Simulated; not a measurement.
# Ru3Sn3Pr3, PBE: a self-consistent calculation at fixed positions

Program: an electronic-structure code (development build), plane waves with its own PAW datasets. The cell is a known structure type with other elements put in, then strained and with its atoms displaced. It was generated, and needn't be a real material.

## Input

Lengths are in Å, energies in eV and positions fractional. Keys for the starting density, mixing and convergence are left out.

```yaml
crystal:
  lattice:
    - [7.847608, 0.090236, -0.016092]
    - [-3.845657, 6.735868, 0.075049]
    - [-0.008262, 0.03972, 3.985564]
  atoms:
    - { symbol: Ru, position: [0.666756, 0.329083, 0.478675] }
    - { symbol: Ru, position: [0.343447, 0.682249, 0.490788] }
    - { symbol: Sn, position: [0.265277, 0.012123, 0.494764] }
    - { symbol: Sn, position: [0.748301, 0.742937, 0.49522] }
    - { symbol: Sn, position: [0.003439, 0.273271, 0.508595] }
    - { symbol: Ru, position: [0.970278, 0.973135, 0.015989] }
    - { symbol: Pr, position: [0.585359, 0.004495, 0.002543] }
    - { symbol: Pr, position: [0.415274, 0.420895, 0.002346] }
    - { symbol: Pr, position: [0.001452, 0.601058, 0.996667] }
kpoints:
  mp_grid: { grid: [3, 3, 5], shift: [0.5, 0.5, 0.0] }
magnetization:
  spin_polarized: false
scf:
  occupations: { method: fermi_dirac }
  lower_state_search: "off"
hamiltonian:
  pseudopotentials: { kind: paw }
  xc: pbe
basis:
  ecutwfc: 420
```

## Result

- Free energy: -56515.3608 eV per cell, -6279.4845 eV per atom (its zero depends on the PAW datasets)
- Energy extrapolated to zero smearing: -56514.8048 eV per cell
- Valence electrons: 129
- k-points at the start of the run: 23
- Spin: not polarised

Electrons near each atom are the smooth valence density's integral over a sphere (radii in Å: Ru 1.40, Sn 1.40, Pr 1.40). The spheres may overlap, only waves up to 11 Å⁻¹ are summed, and the values aren't ionic charges.

| Atom | Electrons |
|---|---|
| Ru 1 | 15.03 |
| Ru 2 | 15.01 |
| Sn 3 | 12.29 |
| Sn 4 | 12.39 |
| Sn 5 | 12.27 |
| Ru 6 | 15.07 |
| Pr 7 | 10.46 |
| Pr 8 | 10.42 |
| Pr 9 | 10.44 |

Long-wave Fourier components of the smooth valence density, as its integral over the cell times exp(-iG·r), in electrons:

| h k l | d, Å | Re | Im |
|---|---|---|---|
| 1 0 0 | 6.860 | 2.23 | 2.92 |
| 0 1 0 | 6.779 | 4.00 | 3.03 |
| 1 -1 0 | 6.724 | 2.43 | -0.99 |
| 0 0 1 | 3.985 | -18.6 | -3.70 |
| 1 1 0 | 3.956 | 12.7 | -2.27 |
| 2 -1 0 | 3.923 | 15.8 | 7.52 |
| 1 -2 0 | 3.877 | 14.1 | -9.12 |
| 0 1 1 | 3.466 | 8.54 | 2.00 |
| 1 0 1 | 3.455 | 10.1 | 2.69 |
| 1 -1 -1 | 3.449 | 11.2 | 0.56 |
| 1 0 -1 | 3.437 | 8.22 | 1.02 |
| 2 0 0 | 3.430 | 4.60 | 5.61 |
| 1 -1 1 | 3.408 | 8.48 | -0.32 |
| 0 1 -1 | 3.406 | 8.30 | 3.21 |

This state isn't known to be the ground state.
